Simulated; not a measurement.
# Pd3ScEu4Cl4, PBE: a self-consistent calculation at fixed positions

Program: an electronic-structure code (development build), plane waves with its own PAW datasets. The cell is a stack of two films. It was generated, and needn't be a real material.

## Input

Lengths are in Å, energies in eV and positions fractional. Keys for the starting density, mixing and convergence are left out.

```yaml
crystal:
  lattice:
    - [5.936288, 0.000983, 0.016057]
    - [0.000695, 4.152791, 0.009627]
    - [0.03513, 0.029786, 12.891973]
  atoms:
    - { symbol: Pd, position: [0.548682, 0.647716, 0.141931] }
    - { symbol: Pd, position: [0.304077, 0.140363, 0.048662] }
    - { symbol: Pd, position: [0.80471, 0.145869, 0.050327] }
    - { symbol: Sc, position: [0.038473, 0.639982, 0.146552] }
    - { symbol: Eu, position: [0.323744, 0.110008, 0.317477] }
    - { symbol: Eu, position: [0.816145, 0.609124, 0.513282] }
    - { symbol: Eu, position: [0.331083, 0.10315, 0.69389] }
    - { symbol: Eu, position: [0.817778, 0.626629, 0.88068] }
    - { symbol: Cl, position: [0.811895, 0.130819, 0.320487] }
    - { symbol: Cl, position: [0.309867, 0.621201, 0.50559] }
    - { symbol: Cl, position: [0.832874, 0.105981, 0.691696] }
    - { symbol: Cl, position: [0.304298, 0.603956, 0.883597] }
kpoints:
  mp_grid: { grid: [3, 4, 2], shift: [0.0, 0.5, 0.5] }
magnetization:
  spin_polarized: false
scf:
  occupations: { method: fermi_dirac }
  lower_state_search: "off"
hamiltonian:
  pseudopotentials: { kind: paw }
  xc: pbe
basis:
  ecutwfc: 420
```

## Result

- Free energy: -62424.1370 eV per cell, -5202.0114 eV per atom (its zero depends on the PAW datasets)
- Energy extrapolated to zero smearing: -62422.3209 eV per cell
- Valence electrons: 161
- k-points at the start of the run: 12
- Spin: not polarised

Electrons near each atom are the smooth valence density's integral over a sphere (radii in Å: Pd 1.40, Sc 1.40, Eu 1.40, Cl 1.28). The spheres may overlap, only waves up to 11 Å⁻¹ are summed, and the values aren't ionic charges.

| Atom | Electrons |
|---|---|
| Pd 1 | 17.17 |
| Pd 2 | 17.11 |
| Pd 3 | 17.24 |
| Sc 4 | 9.43 |
| Eu 5 | 14.71 |
| Eu 6 | 14.74 |
| Eu 7 | 14.74 |
| Eu 8 | 14.71 |
| Cl 9 | 6.18 |
| Cl 10 | 6.21 |
| Cl 11 | 6.22 |
| Cl 12 | 6.18 |

Long-wave Fourier components of the smooth valence density, as its integral over the cell times exp(-iG·r), in electrons:

| h k l | d, Å | Re | Im |
|---|---|---|---|
| 0 0 1 | 12.892 | 27.3 | -15.0 |
| 0 0 2 | 6.446 | 13.6 | -24.4 |
| 1 0 0 | 5.936 | -6.98 | 2.92 |
| 1 0 1 | 5.403 | -5.39 | 12.4 |
| 1 0 -1 | 5.381 | 1.71 | -2.99 |
| 1 0 2 | 4.378 | 7.78 | 24.3 |
| 1 0 -2 | 4.355 | 11.4 | 7.67 |
| 0 0 3 | 4.297 | 1.18 | -18.9 |
| 0 1 0 | 4.153 | 5.05 | -3.77 |
| 0 1 1 | 3.958 | 0.01 | -7.37 |
| 0 1 -1 | 3.947 | 4.61 | -1.66 |
| 0 1 2 | 3.498 | -16.4 | -2.38 |
| 1 0 3 | 3.490 | -12.2 | -15.7 |
| 0 1 -2 | 3.484 | -8.76 | 9.81 |

This state isn't known to be the ground state.
